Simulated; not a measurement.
# Cu2O4H4, PBE: a self-consistent calculation at fixed positions

Program: an electronic-structure code (development build), plane waves with its own PAW datasets. The cell is strained, with displaced atoms. It was generated, and needn't be a real material.

## Input

Lengths are in Å, energies in eV and positions fractional. Keys for the starting density, mixing and convergence are left out.

```yaml
crystal:
  lattice:
    - [2.978262, -0.009839, 0.015837]
    - [1.506813, -5.347879, 0.108847]
    - [-0.028246, 0.100164, -5.15483]
  atoms:
    - { symbol: Cu, position: [0.177547, 0.641956, 0.752851] }
    - { symbol: Cu, position: [0.822109, 0.359715, 0.247261] }
    - { symbol: O, position: [0.558898, 0.882338, 0.741969] }
    - { symbol: O, position: [0.440248, 0.111562, 0.254301] }
    - { symbol: O, position: [0.793215, 0.407616, 0.79895] }
    - { symbol: O, position: [0.215753, 0.596063, 0.306818] }
    - { symbol: H, position: [0.503235, 0.993155, 0.586925] }
    - { symbol: H, position: [0.482811, 0.016888, 0.083552] }
    - { symbol: H, position: [0.884838, 0.205302, 0.804694] }
    - { symbol: H, position: [0.088749, 0.80703, 0.312685] }
kpoints:
  mp_grid: { grid: [6, 4, 4], shift: [0.5, 0.0, 0.0] }
magnetization:
  spin_polarized: false
scf:
  occupations: { method: fermi_dirac }
  lower_state_search: "off"
hamiltonian:
  pseudopotentials: { kind: paw }
  xc: pbe
basis:
  ecutwfc: 420
```

## Result

- Free energy: -15580.2245 eV per cell, -1558.0224 eV per atom (its zero depends on the PAW datasets)
- Energy extrapolated to zero smearing: -15580.1574 eV per cell
- Valence electrons: 66
- k-points at the start of the run: 48
- Spin: not polarised

Electrons near each atom are the smooth valence density's integral over a sphere (radii in Å: Cu 1.40, O 0.95, H 0.66). The spheres may overlap, only waves up to 11 Å⁻¹ are summed, and the values aren't ionic charges.

| Atom | Electrons |
|---|---|
| Cu 1 | 18.95 |
| Cu 2 | 18.89 |
| O 3 | 5.80 |
| O 4 | 5.81 |
| O 5 | 5.73 |
| O 6 | 5.69 |
| H 7 | 0.94 |
| H 8 | 0.98 |
| H 9 | 0.80 |
| H 10 | 0.73 |

Long-wave Fourier components of the smooth valence density, as its integral over the cell times exp(-iG·r), in electrons:

| h k l | d, Å | Re | Im |
|---|---|---|---|
| 0 1 0 | 5.340 | -20.6 | 0.32 |
| 0 0 1 | 5.152 | -0.11 | 0.10 |
| 0 1 -1 | 3.781 | 24.2 | -2.28 |
| 0 1 1 | 3.639 | -24.9 | -2.55 |
| 1 1 0 | 2.873 | 6.47 | -0.34 |
| 1 0 0 | 2.864 | 6.22 | -0.04 |
| 0 2 0 | 2.670 | -1.17 | 0.05 |
| 0 0 2 | 2.576 | -41.2 | 4.48 |
| 1 1 -1 | 2.532 | 14.4 | -2.42 |
| 1 0 1 | 2.503 | 13.9 | 2.71 |
| 1 0 -1 | 2.503 | -12.9 | 2.31 |
| 1 1 1 | 2.488 | -13.7 | -2.50 |
| 0 2 -1 | 2.409 | -11.8 | 2.28 |
| 0 1 -2 | 2.356 | 16.0 | 4.24 |

This state isn't known to be the ground state.
